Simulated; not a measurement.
# Si4Ho2, PBE: a self-consistent calculation at fixed positions

Program: an electronic-structure code (development build), plane waves with its own PAW datasets. The cell matches entry 1538812 of the Crystallography Open Database, at 1.037 times its volume per atom.

## Input

Lengths are in Å, energies in eV and positions fractional. Keys for the starting density, mixing and convergence are left out.

```yaml
crystal:
  lattice:
    - [3.86257184, 0.0, 0.0]
    - [-1.93128592, 3.34508236, 0.0]
    - [0.0, 0.0, 8.31424661]
  atoms:
    - { symbol: Si, position: [0.3333, 0.6667, 0.25], spin: 0.0 }
    - { symbol: Si, position: [0.3333, 0.6667, 0.75], spin: 0.0 }
    - { symbol: Si, position: [0.6666, 0.3333, 0.25], spin: 0.0 }
    - { symbol: Si, position: [0.6666, 0.3333, 0.75], spin: 0.0 }
    - { symbol: Ho, position: [0.0, 0.0, 0.0], spin: 4.0 }
    - { symbol: Ho, position: [0.0, 0.0, 0.5], spin: 4.0 }
kpoints:
  mp_grid: { grid: [5, 5, 2], shift: [0.0, 0.0, 0.5] }
magnetization:
  spin_polarized: true
scf:
  occupations: { method: methfessel_paxton, width: 0.2866 }
hamiltonian:
  pseudopotentials: { kind: paw }
  xc: pbe
basis:
  ecutwfc: 420
```

## Result

- Free energy: -25184.6336 eV per cell, -4197.4389 eV per atom (its zero depends on the PAW datasets)
- Energy extrapolated to zero smearing: -25184.6372 eV per cell
- Valence electrons: 58
- k-points at the start of the run: 25 (the crystal's symmetry wasn't imposed)
- Spin: collinear
- Total spin moment of the cell: about 6.9 μB

Electrons near each atom are the smooth valence density's integral over a sphere (radii in Å: Si 1.40, Ho 1.40). The spheres may overlap, only waves up to 11 Å⁻¹ are summed, and the values aren't ionic charges. The spin moments are the program's own, from other spheres that don't overlap.

| Atom | Electrons | Spin moment, μB |
|---|---|---|
| Si 1 | 3.88 | -0.02 |
| Si 2 | 3.88 | -0.02 |
| Si 3 | 3.88 | -0.02 |
| Si 4 | 3.88 | -0.02 |
| Ho 5 | 18.99 | 3.54 |
| Ho 6 | 18.99 | 3.54 |

Long-wave Fourier components of the smooth valence density, as its integral over the cell times exp(-iG·r), in electrons:

| h k l | d, Å | Re | Im |
|---|---|---|---|
| 0 0 2 | 4.157 | 24.1 | 0.00 |
| 1 0 0 | 3.345 | 26.1 | 0.00 |
| 1 -1 0 | 3.345 | 26.1 | 0.00 |
| 0 1 0 | 3.345 | 26.1 | 0.00 |
| 1 0 2 | 2.606 | 25.6 | 0.00 |
| 1 0 -2 | 2.606 | 25.6 | 0.00 |
| 1 -1 2 | 2.606 | 25.6 | 0.00 |
| 1 -1 -2 | 2.606 | 25.6 | 0.00 |
| 0 1 2 | 2.606 | 25.6 | 0.00 |
| 0 1 -2 | 2.606 | 25.6 | 0.00 |
| 0 0 4 | 2.079 | 19.9 | 0.00 |
| 2 -1 0 | 1.931 | 17.7 | 0.00 |
| 1 1 0 | 1.931 | 17.7 | 0.00 |
| 1 -2 0 | 1.931 | 17.7 | 0.00 |

This state isn't known to be the ground state. An open f shell has many self-consistent states, and a run often ends in a higher one.
